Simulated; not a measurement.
# NSnCa3, r2SCAN0: a self-consistent calculation at fixed positions

Program: an electronic-structure code (development build), plane waves with its own PAW datasets. The cell is strained, with displaced atoms. It was generated, and needn't be a real material.

## Input

Lengths are in Å, energies in eV and positions fractional. Keys for the starting density, mixing and convergence are left out.

```yaml
crystal:
  lattice:
    - [4.802303, -0.001838, -0.057471]
    - [-0.001838, 4.843366, -0.002495]
    - [-0.057471, -0.002495, 4.878813]
  atoms:
    - { symbol: "N", position: [0.991038, 0.993221, 0.009689] }
    - { symbol: Sn, position: [0.490875, 0.516921, 0.503483] }
    - { symbol: Ca, position: [0.99987, 0.483072, 0.49346] }
    - { symbol: Ca, position: [0.512311, 0.004508, 0.488955] }
    - { symbol: Ca, position: [0.510585, 0.50339, 0.996091] }
kpoints:
  mp_grid: { grid: [2, 2, 2], shift: [0, 0, 0] }
magnetization:
  spin_polarized: false
scf:
  occupations: { method: cold, width: 0.0597 }
hamiltonian:
  pseudopotentials: { kind: paw }
  xc: r2scan0
basis:
  ecutwfc: 500
```

## Result

The hybrid ran on the mesh above. Its free energy and density were then corrected to a 4×4×4 mesh, by adding the change that an r2SCAN run showed between the two meshes.

- Free energy: -11876.7764 eV per cell, -2375.3553 eV per atom (its zero depends on the PAW datasets)
- Valence electrons: 49
- k-points at the start of the run: 8
- Spin: not polarised

Electrons near each atom are the smooth valence density's integral over a sphere (radii in Å: N 1.02, Sn 1.40, Ca 1.40). The spheres may overlap, only waves up to 11 Å⁻¹ are summed, and the values aren't ionic charges.

| Atom | Electrons |
|---|---|
| N 1 | 4.31 |
| Sn 2 | 13.42 |
| Ca 3 | 8.89 |
| Ca 4 | 8.86 |
| Ca 5 | 8.84 |

Long-wave Fourier components of the smooth valence density, as the integral over the cell of the density times exp(-iG·r), in electrons:

| h k l | d, Å | Re | Im |
|---|---|---|---|
| 0 0 1 | 4.878 | -14.4 | -0.68 |
| 0 1 0 | 4.843 | -14.3 | 0.56 |
| 1 0 0 | 4.801 | -14.3 | 0.69 |
| 1 0 -1 | 3.463 | 6.99 | 1.09 |
| 0 1 -1 | 3.439 | 7.02 | 0.90 |
| 0 1 1 | 3.435 | 6.90 | -0.62 |
| 1 -1 0 | 3.411 | 6.92 | 2.22 |
| 1 1 0 | 3.409 | 7.01 | -0.62 |
| 1 0 1 | 3.382 | 6.95 | 0.26 |
| 1 1 -1 | 2.817 | 11.2 | -0.47 |
| 1 -1 -1 | 2.817 | 11.4 | -2.96 |
| 1 -1 1 | 2.775 | 11.3 | -1.55 |
| 1 1 1 | 2.771 | 11.2 | 0.91 |
| 0 0 2 | 2.439 | 22.9 | 0.64 |

This state isn't known to be the ground state.
